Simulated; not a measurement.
# Eu2Co2In4, PBE +U: a self-consistent calculation at fixed positions

Program: an electronic-structure code (development build), plane waves with its own PAW datasets. The cell is a known structure type with other elements put in, at an estimated volume. It was generated, and needn't be a real material.

## Input

Lengths are in Å, energies in eV and positions fractional. Keys for the starting density, mixing and convergence are left out.

```yaml
crystal:
  lattice:
    - [4.427858, 0.0, 0.0]
    - [2.213929, -5.367895, 0.0]
    - [0.0, 0.0, -7.739169]
  atoms:
    - { symbol: Eu, position: [0.0571, 0.8858, 0.75] }
    - { symbol: Eu, position: [0.9429, 0.1142, 0.25] }
    - { symbol: Co, position: [0.77957, 0.44086, 0.75] }
    - { symbol: Co, position: [0.22043, 0.55914, 0.25] }
    - { symbol: In, position: [0.3454, 0.3092, 0.94632] }
    - { symbol: In, position: [0.6546, 0.6908, 0.44632] }
    - { symbol: In, position: [0.6546, 0.6908, 0.05368] }
    - { symbol: In, position: [0.3454, 0.3092, 0.55368] }
kpoints:
  mp_grid: { grid: [5, 4, 3], shift: [0.5, 0.0, 0.0] }
magnetization:
  spin_polarized: false
scf:
  occupations: { method: fermi_dirac, width: 0.0253 }
hamiltonian:
  pseudopotentials: { kind: paw }
  xc: pbe
  hubbard:
    projectors: all-electron-ortho-atomic
    sites:
      - { species: Co, l: d, u: 6.28, j: 0.54 }
      - { species: Eu, l: f, u: 3.66, j: 0.91 }
basis:
  ecutwfc: 420
```

## Result

- Free energy: -50156.9666 eV per cell, -6269.6208 eV per atom (its zero depends on the PAW datasets)
- Energy extrapolated to zero smearing: -50156.9583 eV per cell
- Valence electrons: 120
- k-points at the start of the run: 31 (the crystal's symmetry wasn't imposed)
- Spin: not polarised

Electrons near each atom are the smooth valence density's integral over a sphere (radii in Å: Eu 1.40, Co 1.39, In 1.40). The spheres may overlap, only waves up to 11 Å⁻¹ are summed, and the values aren't ionic charges.

| Atom | Electrons |
|---|---|
| Eu 1 | 14.62 |
| Eu 2 | 14.62 |
| Co 3 | 16.62 |
| Co 4 | 16.62 |
| In 5 | 11.51 |
| In 6 | 11.51 |
| In 7 | 11.52 |
| In 8 | 11.52 |

Eigenvalues of the Hubbard occupation matrices (for one spin):

- Eu 1 4f: 0.01 0.02 0.03 0.12 1.00 1.00 1.00
- Eu 2 4f: 0.01 0.02 0.03 0.12 1.00 1.00 1.00
- Co 3 3d: 0.67 0.80 0.86 0.86 0.92
- Co 4 3d: 0.67 0.80 0.86 0.86 0.92

Long-wave Fourier components of the smooth valence density, as its integral over the cell times exp(-iG·r), in electrons:

| h k l | d, Å | Re | Im |
|---|---|---|---|
| 0 1 0 | 5.368 | -23.8 | 0.00 |
| 0 1 1 | 4.411 | 6.45 | 0.00 |
| 0 1 -1 | 4.411 | -6.45 | 0.00 |
| 1 0 0 | 4.093 | 6.41 | 0.00 |
| 1 1 0 | 4.093 | 6.41 | 0.00 |
| 0 0 2 | 3.870 | -23.0 | 0.00 |
| 1 0 1 | 3.618 | -9.94 | 0.00 |
| 1 0 -1 | 3.618 | 9.94 | 0.00 |
| 1 1 1 | 3.618 | 9.94 | 0.00 |
| 1 1 -1 | 3.618 | -9.94 | 0.00 |
| 0 1 2 | 3.139 | 0.46 | 0.00 |
| 0 1 -2 | 3.139 | 0.46 | 0.00 |
| 1 0 2 | 2.812 | -33.9 | 0.00 |
| 1 0 -2 | 2.812 | -33.9 | 0.00 |

This state isn't known to be the ground state.
